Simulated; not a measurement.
# Si2DyPt2, r2SCAN: a self-consistent calculation at fixed positions

Program: an electronic-structure code (development build), plane waves with its own PAW datasets. The cell is a known structure type with other elements put in, then strained and with its atoms displaced. It was generated, and needn't be a real material.

## Input

Lengths are in Å, energies in eV and positions fractional. Keys for the starting density, mixing and convergence are left out.

```yaml
crystal:
  lattice:
    - [-0.019069, 4.292141, -0.004513]
    - [4.309715, -0.019069, -0.014349]
    - [2.161862, 2.141738, -4.942115]
  atoms:
    - { symbol: Si, position: [0.341755, 0.40134, 0.292561] }
    - { symbol: Si, position: [0.588185, 0.575383, 0.764556] }
    - { symbol: Dy, position: [0.976151, 0.98248, 0.021665] }
    - { symbol: Pt, position: [0.720193, 0.238017, 0.502416] }
    - { symbol: Pt, position: [0.247092, 0.746891, 0.494442] }
kpoints:
  mp_grid: { grid: [5, 5, 4], shift: [0.0, 0.5, 0.0] }
magnetization:
  spin_polarized: false
scf:
  occupations: { method: fermi_dirac }
  lower_state_search: standard
hamiltonian:
  pseudopotentials: { kind: paw }
  xc: r2scan
basis:
  ecutwfc: 500
```

## Result

- Free energy: -36969.7697 eV per cell, -7393.9539 eV per atom (its zero depends on the PAW datasets)
- Energy extrapolated to zero smearing: -36969.5952 eV per cell
- Valence electrons: 64
- k-points at the start of the run: 51
- Spin: not polarised

Electrons near each atom are the smooth valence density's integral over a sphere (radii in Å: Si 1.40, Dy 1.40, Pt 1.40). The spheres may overlap, only waves up to 11 Å⁻¹ are summed, and the values aren't ionic charges.

| Atom | Electrons |
|---|---|
| Si 1 | 4.04 |
| Si 2 | 3.53 |
| Dy 3 | 17.76 |
| Pt 4 | 17.26 |
| Pt 5 | 17.31 |

Long-wave Fourier components of the smooth valence density, as its integral over the cell times exp(-iG·r), in electrons:

| h k l | d, Å | Re | Im |
|---|---|---|---|
| 0 0 1 | 4.933 | -13.8 | -2.47 |
| 0 1 1 | 3.959 | 13.1 | -0.21 |
| 0 1 0 | 3.939 | 12.2 | 1.43 |
| 1 0 1 | 3.939 | 14.0 | 0.27 |
| 1 0 0 | 3.933 | 9.74 | 1.39 |
| 1 -1 0 | 3.055 | -7.25 | -0.37 |
| 1 1 1 | 3.028 | -7.07 | -1.74 |
| 0 1 2 | 2.623 | 11.9 | -2.22 |
| 1 0 2 | 2.613 | 11.6 | -1.62 |
| 1 0 -1 | 2.608 | 13.8 | 3.75 |
| 0 1 -1 | 2.606 | 10.7 | 2.90 |
| 1 -1 -1 | 2.601 | 29.4 | 2.67 |
| 1 -1 1 | 2.593 | 30.0 | 0.10 |
| 1 1 2 | 2.587 | 29.0 | 3.07 |

This state isn't known to be the ground state.
